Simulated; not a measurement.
# F, r2SCAN: a self-consistent calculation at fixed positions

Program: an electronic-structure code (development build), plane waves with its own PAW datasets. The system is an isolated atom, molecule or cluster in a periodic box.

## Input

Lengths are in Å, energies in eV and positions fractional. Keys for the starting density, mixing and convergence are left out.

```yaml
crystal:
  lattice:
    - [10.252177, 0.0, 0.0]
    - [0.0, 11.552961, 0.0]
    - [0.0, 0.0, 8.30988]
  atoms:
    - { symbol: F, position: [0.378634, 0.100026, 0.6637] }
kpoints:
  mp_grid: { grid: [1, 1, 1], shift: [0.0, 0.0, 0.0] }
magnetization:
  spin_polarized: false
scf:
  occupations: { method: fermi_dirac, width: 0.0726 }
  lower_state_search: "off"
hamiltonian:
  pseudopotentials: { kind: paw }
  xc: r2scan
basis:
  ecutwfc: 500
```

## Result

- Free energy: -804.8119 eV per cell, -804.8119 eV per atom (its zero depends on the PAW datasets)
- Energy extrapolated to zero smearing: -804.7137 eV per cell
- Valence electrons: 7
- k-points at the start of the run: 1
- Spin: not polarised

Electrons near each atom are the smooth valence density's integral over a sphere (radii in Å: F 0.96). The spheres may overlap, only waves up to 11 Å⁻¹ are summed, and the values aren't ionic charges.

| Atom | Electrons |
|---|---|
| F 1 | 6.26 |

Long-wave Fourier components of the smooth valence density, as its integral over the cell times exp(-iG·r), in electrons:

| h k l | d, Å | Re | Im |
|---|---|---|---|
| 0 1 0 | 11.553 | 5.55 | -4.03 |
| 1 0 0 | 10.252 | -4.93 | -4.71 |
| 0 0 1 | 8.310 | -3.47 | 5.76 |
| 1 1 0 | 7.668 | -6.62 | -0.89 |
| 1 -1 0 | 7.668 | -1.19 | -6.57 |
| 0 1 1 | 6.746 | 0.57 | 6.57 |
| 0 1 -1 | 6.746 | -6.07 | -2.57 |
| 1 0 1 | 6.456 | 6.33 | -1.72 |
| 1 0 -1 | 6.456 | -1.43 | 6.40 |
| 0 2 0 | 5.777 | 1.99 | -6.14 |
| 1 1 1 | 5.636 | 4.02 | -5.01 |
| 1 1 -1 | 5.636 | 2.55 | 5.90 |
| 1 -1 1 | 5.636 | 6.01 | 2.28 |
| 1 -1 -1 | 5.636 | -4.83 | 4.25 |

This state isn't known to be the ground state.
